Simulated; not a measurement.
# Al2P2Au8, a composed functional: a self-consistent calculation at fixed positions

Program: an electronic-structure code (development build), plane waves with its own PAW datasets. The cell is disordered. It was generated, and needn't be a real material.

## Input

Lengths are in Å, energies in eV and positions fractional. Keys for the starting density, mixing and convergence are left out.

```yaml
crystal:
  lattice:
    - [8.147984, -0.77633, 0.806342]
    - [1.42511, 5.651911, 0.045384]
    - [0.636976, -0.703352, 7.242656]
  atoms:
    - { symbol: Al, position: [0.207842, 0.506486, 0.562862] }
    - { symbol: Al, position: [0.170913, 0.135059, 0.123562] }
    - { symbol: P, position: [0.989026, 0.364604, 0.872385] }
    - { symbol: P, position: [0.452338, 0.008752, 0.298262] }
    - { symbol: Au, position: [0.915144, 0.655375, 0.348985] }
    - { symbol: Au, position: [0.098667, 0.027349, 0.529756] }
    - { symbol: Au, position: [0.574127, 0.458508, 0.355043] }
    - { symbol: Au, position: [0.708894, 0.152272, 0.652237] }
    - { symbol: Au, position: [0.418741, 0.858725, 0.684238] }
    - { symbol: Au, position: [0.633825, 0.59834, 0.942542] }
    - { symbol: Au, position: [0.789322, 0.034013, 0.066842] }
    - { symbol: Au, position: [0.237115, 0.611361, 0.018393] }
kpoints:
  mp_grid: { grid: [3, 3, 3], shift: [0.5, 0.0, 0.5] }
magnetization:
  spin_polarized: false
scf:
  occupations: { method: fermi_dirac }
  lower_state_search: "off"
hamiltonian:
  pseudopotentials: { kind: paw }
  xc: { exchange: pbe, correlation: lyp }
basis:
  ecutwfc: 420
```

## Result

- Free energy: -107663.7098 eV per cell, -8971.9758 eV per atom (its zero depends on the PAW datasets)
- Energy extrapolated to zero smearing: -107663.6233 eV per cell
- Valence electrons: 168
- k-points at the start of the run: 14
- Spin: not polarised

Electrons near each atom are the smooth valence density's integral over a sphere (radii in Å: Al 1.40, P 1.39, Au 1.40). The spheres may overlap, only waves up to 11 Å⁻¹ are summed, and the values aren't ionic charges.

| Atom | Electrons |
|---|---|
| Al 1 | 1.57 |
| Al 2 | 1.57 |
| P 3 | 3.97 |
| P 4 | 3.89 |
| Au 5 | 17.56 |
| Au 6 | 17.62 |
| Au 7 | 17.57 |
| Au 8 | 17.54 |
| Au 9 | 17.58 |
| Au 10 | 17.54 |
| Au 11 | 17.55 |
| Au 12 | 17.60 |

Long-wave Fourier components of the smooth valence density, as its integral over the cell times exp(-iG·r), in electrons:

| h k l | d, Å | Re | Im |
|---|---|---|---|
| 1 0 0 | 7.957 | -10.3 | 22.6 |
| 0 0 1 | 7.134 | -4.25 | 0.92 |
| 1 0 1 | 5.954 | 1.73 | -9.31 |
| 0 1 0 | 5.735 | 1.68 | 18.3 |
| 1 1 0 | 5.072 | 31.6 | -3.27 |
| 1 0 -1 | 4.841 | -12.7 | 18.0 |
| 0 1 -1 | 4.696 | -24.5 | -9.93 |
| 1 -1 0 | 4.322 | -3.74 | 3.52 |
| 0 1 1 | 4.273 | -14.9 | 34.7 |
| 1 1 1 | 4.226 | 20.4 | 20.1 |
| 1 1 -1 | 4.048 | -20.2 | 9.53 |
| 1 -1 1 | 4.041 | -23.5 | 13.7 |
| 2 0 0 | 3.978 | -9.60 | -16.5 |
| 2 0 1 | 3.824 | -27.7 | -6.16 |

This state isn't known to be the ground state.
